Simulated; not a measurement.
# Ba2Mo2O8, PBE: a self-consistent calculation at fixed positions

Program: an electronic-structure code (development build), plane waves with its own PAW datasets. The cell matches entry 2300459 of the Crystallography Open Database, at 0.979 times its volume per atom.

## Input

Lengths are in Å, energies in eV and positions fractional. Keys for the starting density, mixing and convergence are left out.

```yaml
crystal:
  lattice:
    - [0.0, 5.546281, 0.0]
    - [5.546281, 0.0, 0.0]
    - [2.773141, 2.773141, -6.370345]
  atoms:
    - { symbol: Ba, position: [0.875, 0.625, 0.75] }
    - { symbol: Ba, position: [0.125, 0.375, 0.25] }
    - { symbol: Mo, position: [0.375, 0.125, 0.75] }
    - { symbol: Mo, position: [0.625, 0.875, 0.25] }
    - { symbol: O, position: [0.18532, 0.27827, 0.90008] }
    - { symbol: O, position: [0.77827, 0.9146, 0.40008] }
    - { symbol: O, position: [0.4146, 0.82165, 0.90008] }
    - { symbol: O, position: [0.32165, 0.68532, 0.40008] }
    - { symbol: O, position: [0.81468, 0.72173, 0.09992] }
    - { symbol: O, position: [0.22173, 0.0854, 0.59992] }
    - { symbol: O, position: [0.5854, 0.17835, 0.09992] }
    - { symbol: O, position: [0.67835, 0.31468, 0.59992] }
kpoints:
  mp_grid: { grid: [4, 4, 3], shift: [0.5, 0.5, 0.0] }
magnetization:
  spin_polarized: false
scf:
  occupations: { method: fermi_dirac }
  lower_state_search: "off"
hamiltonian:
  pseudopotentials: { kind: paw }
  xc: pbe
basis:
  ecutwfc: 420
```

## Result

- Free energy: -26360.7683 eV per cell, -2196.7307 eV per atom (its zero depends on the PAW datasets)
- Energy extrapolated to zero smearing: -26360.7683 eV per cell
- Valence electrons: 96
- k-points at the start of the run: 24
- Spin: not polarised

Electrons near each atom are the smooth valence density's integral over a sphere (radii in Å: Ba 1.40, Mo 1.40, O 0.95). The spheres may overlap, only waves up to 11 Å⁻¹ are summed, and the values aren't ionic charges.

| Atom | Electrons |
|---|---|
| Ba 1 | 7.36 |
| Ba 2 | 7.36 |
| Mo 3 | 15.23 |
| Mo 4 | 15.23 |
| O 5 | 5.82 |
| O 6 | 5.82 |
| O 7 | 5.82 |
| O 8 | 5.82 |
| O 9 | 5.82 |
| O 10 | 5.82 |
| O 11 | 5.82 |
| O 12 | 5.82 |

Long-wave Fourier components of the smooth valence density, as its integral over the cell times exp(-iG·r), in electrons:

| h k l | d, Å | Re | Im |
|---|---|---|---|
| 0 1 0 | 5.085 | 14.1 | 0.00 |
| 0 1 1 | 5.085 | 14.1 | 0.00 |
| 1 0 0 | 5.085 | -14.1 | 0.00 |
| 1 0 1 | 5.085 | 14.1 | 0.00 |
| 0 1 2 | 3.372 | -16.1 | 0.00 |
| 0 1 -1 | 3.372 | -16.1 | 0.00 |
| 1 0 2 | 3.372 | 16.1 | 0.00 |
| 1 0 -1 | 3.372 | -16.1 | 0.00 |
| 1 1 0 | 3.340 | -27.1 | 0.00 |
| 1 -1 1 | 3.340 | 27.1 | 0.00 |
| 1 -1 -1 | 3.340 | -27.1 | 0.00 |
| 1 1 2 | 3.340 | 27.1 | 0.00 |
| 0 0 2 | 3.185 | -12.0 | 0.00 |
| 0 2 1 | 2.773 | 5.59 | 0.00 |

This state isn't known to be the ground state.
